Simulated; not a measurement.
# Pd, revPBE0: a self-consistent calculation at fixed positions

Program: an electronic-structure code (development build), plane waves with its own PAW datasets. The system is an isolated atom, molecule or cluster in a periodic box.

## Input

Lengths are in Å, energies in eV and positions fractional. Keys for the starting density, mixing and convergence are left out.

```yaml
crystal:
  lattice:
    - [8.179033, 0.0, 0.0]
    - [0.0, 8.179033, 0.0]
    - [0.0, 0.0, 8.179033]
  atoms:
    - { symbol: Pd, position: [0.5, 0.5, 0.5], spin: 2.0 }
kpoints:
  mp_grid: { grid: [1, 1, 1], shift: [0, 0, 0] }
magnetization:
  spin_polarized: true
scf:
  occupations: { method: fermi_dirac }
hamiltonian:
  pseudopotentials: { kind: paw }
  xc: revpbe0
basis:
  ecutwfc: 420
```

## Result

- Free energy: -6976.2158 eV per cell, -6976.2158 eV per atom (its zero depends on the PAW datasets)
- Valence electrons: 18
- k-points at the start of the run: 1
- Spin: collinear, with every site's spin moment under 0.01 μB

Electrons near each atom are the smooth valence density's integral over a sphere (radii in Å: Pd 1.40). The spheres may overlap, only waves up to 11 Å⁻¹ are summed, and the values aren't ionic charges.

| Atom | Electrons |
|---|---|
| Pd 1 | 17.05 |

Long-wave Fourier components of the smooth valence density, as its integral over the cell times exp(-iG·r), in electrons:

| h k l | d, Å | Re | Im |
|---|---|---|---|
| 0 0 1 | 8.179 | -16.9 | 0.00 |
| 0 1 0 | 8.179 | -16.9 | 0.00 |
| 1 0 0 | 8.179 | -16.9 | 0.00 |
| 0 1 1 | 5.783 | 15.9 | 0.00 |
| 0 1 -1 | 5.783 | 15.9 | 0.00 |
| 1 0 1 | 5.783 | 15.9 | 0.00 |
| 1 0 -1 | 5.783 | 15.9 | 0.00 |
| 1 1 0 | 5.783 | 15.9 | 0.00 |
| 1 -1 0 | 5.783 | 15.9 | 0.00 |
| 1 1 1 | 4.722 | -15.1 | 0.00 |
| 1 1 -1 | 4.722 | -15.1 | 0.00 |
| 1 -1 1 | 4.722 | -15.1 | 0.00 |
| 1 -1 -1 | 4.722 | -15.1 | 0.00 |
| 0 0 2 | 4.090 | 14.2 | 0.00 |

This state isn't known to be the ground state.
